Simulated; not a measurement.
# Cl6Sc2, PBE: a self-consistent calculation at fixed positions

Program: an electronic-structure code (development build), plane waves with its own PAW datasets. The cell is strained, with displaced atoms. It was generated, and needn't be a real material.

## Input

Lengths are in Å, energies in eV and positions fractional. Keys for the starting density, mixing and convergence are left out.

```yaml
crystal:
  lattice:
    - [3.246569, 5.637522, -0.065168]
    - [-3.31641, 5.677845, -0.005472]
    - [-0.032139, -3.809651, 6.1276]
  atoms:
    - { symbol: Cl, position: [0.069423, 0.399785, 0.230514] }
    - { symbol: Cl, position: [0.736684, 0.077934, 0.251122] }
    - { symbol: Cl, position: [0.429105, 0.739602, 0.252979] }
    - { symbol: Cl, position: [0.89468, 0.587211, 0.757845] }
    - { symbol: Cl, position: [0.243041, 0.918381, 0.763086] }
    - { symbol: Cl, position: [0.577489, 0.247599, 0.741825] }
    - { symbol: Sc, position: [0.329571, 0.337761, 0.986264] }
    - { symbol: Sc, position: [0.666338, 0.684735, 0.010597] }
kpoints:
  mp_grid: { grid: [4, 4, 3], shift: [0.5, 0.5, 0.0] }
magnetization:
  spin_polarized: false
scf:
  occupations: { method: fermi_dirac }
  lower_state_search: "off"
hamiltonian:
  pseudopotentials: { kind: paw }
  xc: pbe
basis:
  ecutwfc: 420
```

## Result

- Free energy: -10764.6981 eV per cell, -1345.5873 eV per atom (its zero depends on the PAW datasets)
- Energy extrapolated to zero smearing: -10764.6981 eV per cell
- Valence electrons: 64
- k-points at the start of the run: 24
- Spin: not polarised

Electrons near each atom are the smooth valence density's integral over a sphere (radii in Å: Cl 1.28, Sc 1.40). The spheres may overlap, only waves up to 11 Å⁻¹ are summed, and the values aren't ionic charges.

| Atom | Electrons |
|---|---|
| Cl 1 | 6.17 |
| Cl 2 | 6.19 |
| Cl 3 | 6.17 |
| Cl 4 | 6.19 |
| Cl 5 | 6.17 |
| Cl 6 | 6.16 |
| Sc 7 | 9.22 |
| Sc 8 | 9.33 |

Long-wave Fourier components of the smooth valence density, as the integral over the cell of the density times exp(-iG·r), in electrons:

| h k l | d, Å | Re | Im |
|---|---|---|---|
| 0 0 1 | 6.103 | 19.2 | 0.18 |
| 0 1 0 | 5.463 | -7.76 | 0.29 |
| 1 1 -1 | 5.424 | -8.77 | -0.73 |
| 1 0 0 | 5.362 | -9.20 | 1.17 |
| 1 0 -1 | 4.853 | -8.31 | -0.82 |
| 0 1 -1 | 4.822 | -8.71 | 0.76 |
| 1 1 0 | 4.785 | -9.53 | -0.68 |
| 0 1 1 | 3.587 | -6.02 | 0.57 |
| 1 1 -2 | 3.580 | -6.28 | 0.44 |
| 1 0 1 | 3.518 | -4.63 | -0.49 |
| 1 2 -1 | 3.288 | 0.89 | -3.20 |
| 1 -1 0 | 3.281 | 2.62 | 0.85 |
| 2 1 -1 | 3.252 | 0.98 | -2.33 |
| 1 0 -2 | 3.103 | -7.37 | -0.60 |

This state isn't known to be the ground state.
